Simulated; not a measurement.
# Ru4Te8, PBE: a self-consistent calculation at fixed positions

Program: an electronic-structure code (development build), plane waves with its own PAW datasets. The cell is a slab in vacuum. It was generated, and needn't be a real material.

## Input

Lengths are in Å, energies in eV and positions fractional. Keys for the starting density, mixing and convergence are left out.

```yaml
crystal:
  lattice:
    - [8.468462, 0.0, 0.0]
    - [0.0257, -4.068437, 0.0]
    - [0.0, 0.0, 23.05116759]
  atoms:
    - { symbol: Ru, position: [0.293425, 0.027548, 0.44423604] }
    - { symbol: Ru, position: [0.712417, 0.018125, 0.63370553] }
    - { symbol: Ru, position: [0.811305, 0.533043, 0.45040633] }
    - { symbol: Ru, position: [0.207291, 0.575223, 0.62431764] }
    - { symbol: Te, position: [0.751909, 0.043688, 0.3728475] }
    - { symbol: Te, position: [0.167989, 0.997839, 0.5656924] }
    - { symbol: Te, position: [0.393032, 0.987809, 0.34142908] }
    - { symbol: Te, position: [0.848808, 0.025443, 0.52578225] }
    - { symbol: Te, position: [0.091295, 0.531006, 0.43673616] }
    - { symbol: Te, position: [0.532148, 0.461489, 0.60191937] }
    - { symbol: Te, position: [0.481073, 0.495835, 0.47616359] }
    - { symbol: Te, position: [0.89847, 0.491336, 0.65857092] }
kpoints:
  mp_grid: { grid: [2, 5, 1], shift: [0.5, 0.0, 0.0] }
magnetization:
  spin_polarized: false
scf:
  occupations: { method: fermi_dirac }
hamiltonian:
  pseudopotentials: { kind: paw }
  xc: pbe
basis:
  ecutwfc: 420
efield:
  axis: 3
  dipole_correction: true
  amplitude: -0.073
```

## Result

- Free energy: -79351.8146 eV per cell, -6612.6512 eV per atom (its zero depends on the PAW datasets)
- Energy extrapolated to zero smearing: -79351.6934 eV per cell
- Valence electrons: 192
- k-points at the start of the run: 5
- Spin: not polarised

Electrons near each atom are the smooth valence density's integral over a sphere (radii in Å: Ru 1.40, Te 1.40). The spheres may overlap, only waves up to 11 Å⁻¹ are summed, and the values aren't ionic charges.

| Atom | Electrons |
|---|---|
| Ru 1 | 15.22 |
| Ru 2 | 15.18 |
| Ru 3 | 15.26 |
| Ru 4 | 15.29 |
| Te 5 | 14.00 |
| Te 6 | 14.38 |
| Te 7 | 14.00 |
| Te 8 | 14.12 |
| Te 9 | 14.24 |
| Te 10 | 14.17 |
| Te 11 | 14.10 |
| Te 12 | 14.14 |

Long-wave Fourier components of the smooth valence density, as its integral over the cell times exp(-iG·r), in electrons:

| h k l | d, Å | Re | Im |
|---|---|---|---|
| 0 0 1 | 23.051 | -153 | 11.2 |
| 0 0 2 | 11.526 | 64.3 | -11.8 |
| 1 0 0 | 8.468 | 1.70 | 6.34 |
| 1 0 1 | 7.949 | -10.5 | 9.80 |
| 1 0 -1 | 7.949 | 4.94 | -14.9 |
| 0 0 3 | 7.684 | 14.6 | -1.01 |
| 1 0 2 | 6.824 | 11.2 | -15.6 |
| 1 0 -2 | 6.824 | -0.96 | 5.01 |
| 0 0 4 | 5.763 | -42.8 | 20.8 |
| 1 0 3 | 5.690 | -3.58 | 5.18 |
| 1 0 -3 | 5.690 | -9.66 | 13.6 |
| 1 0 4 | 4.764 | -3.19 | 10.5 |
| 1 0 -4 | 4.764 | 13.8 | -19.7 |
| 0 0 5 | 4.610 | 25.0 | -36.5 |

This state isn't known to be the ground state.
